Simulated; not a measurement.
# Al2O4Cu2, PBE +U: a self-consistent calculation at fixed positions

Program: an electronic-structure code (development build), plane waves with its own PAW datasets. The cell matches entry 1537362 of the Crystallography Open Database, at 1.042 times its volume per atom.

## Input

Lengths are in Å, energies in eV and positions fractional. Keys for the starting density, mixing and convergence are left out.

```yaml
crystal:
  lattice:
    - [11.25015898, 2.81541387, 0.0]
    - [0.70457073, -2.81541387, 0.0]
    - [5.27279412, 1.31954182, 2.48703391]
  atoms:
    - { symbol: Al, position: [0.0, 0.5, 0.5] }
    - { symbol: Al, position: [0.5, 0.0, 0.5] }
    - { symbol: O, position: [0.12, 0.0, 0.12] }
    - { symbol: O, position: [0.62, 0.5, 0.12] }
    - { symbol: O, position: [0.38, 0.5, 0.88] }
    - { symbol: O, position: [0.88, 0.0, 0.88] }
    - { symbol: Cu, position: [0.0, 0.0, 0.0] }
    - { symbol: Cu, position: [0.5, 0.5, 0.0] }
kpoints:
  mp_grid: { grid: [4, 6, 7], shift: [0.5, 0.0, 0.0] }
magnetization:
  spin_polarized: false
scf:
  occupations: { method: gaussian, width: 0.047 }
hamiltonian:
  pseudopotentials: { kind: paw }
  xc: pbe
  hubbard:
    projectors: all-electron-ortho-atomic
    sites: [{ species: Cu, l: d, u_eff: 1.8 }]
basis:
  ecutwfc: 420
```

## Result

- Free energy: -16599.4825 eV per cell, -2074.9353 eV per atom (its zero depends on the PAW datasets)
- Energy extrapolated to zero smearing: -16599.4825 eV per cell
- Valence electrons: 68
- k-points at the start of the run: 56
- Spin: not polarised

Electrons near each atom are the smooth valence density's integral over a sphere (radii in Å: Al 1.40, O 0.95, Cu 1.40). The spheres may overlap, only waves up to 11 Å⁻¹ are summed, and the values aren't ionic charges.

| Atom | Electrons |
|---|---|
| Al 1 | 4.47 |
| Al 2 | 4.47 |
| O 3 | 5.88 |
| O 4 | 5.88 |
| O 5 | 5.88 |
| O 6 | 5.88 |
| Cu 7 | 18.37 |
| Cu 8 | 18.37 |

Eigenvalues of the Hubbard occupation matrices (for one spin):

- Cu 7 3d: 0.89 0.99 0.99 1.00 1.00
- Cu 8 3d: 0.89 0.99 0.99 1.00 1.00

Long-wave Fourier components of the smooth valence density, as its integral over the cell times exp(-iG·r), in electrons:

| h k l | d, Å | Re | Im |
|---|---|---|---|
| 2 0 1 | 5.738 | 16.9 | 0.00 |
| 4 0 2 | 2.869 | 26.1 | 0.00 |
| 1 1 0 | 2.487 | 37.6 | 0.00 |
| 1 -1 0 | 2.487 | 37.6 | 0.00 |
| 0 0 1 | 2.487 | 37.6 | 0.00 |
| 1 1 1 | 2.413 | 27.1 | 0.00 |
| 1 -1 1 | 2.413 | 27.1 | 0.00 |
| 2 0 0 | 2.413 | 27.1 | 0.00 |
| 3 1 1 | 2.170 | 10.7 | 0.00 |
| 3 -1 1 | 2.170 | 10.7 | 0.00 |
| 2 0 2 | 2.170 | 10.7 | 0.00 |
| 3 1 2 | 2.030 | 13.1 | 0.00 |
| 3 -1 2 | 2.030 | 13.1 | 0.00 |
| 4 0 1 | 2.030 | 13.1 | 0.00 |

This state isn't known to be the ground state.
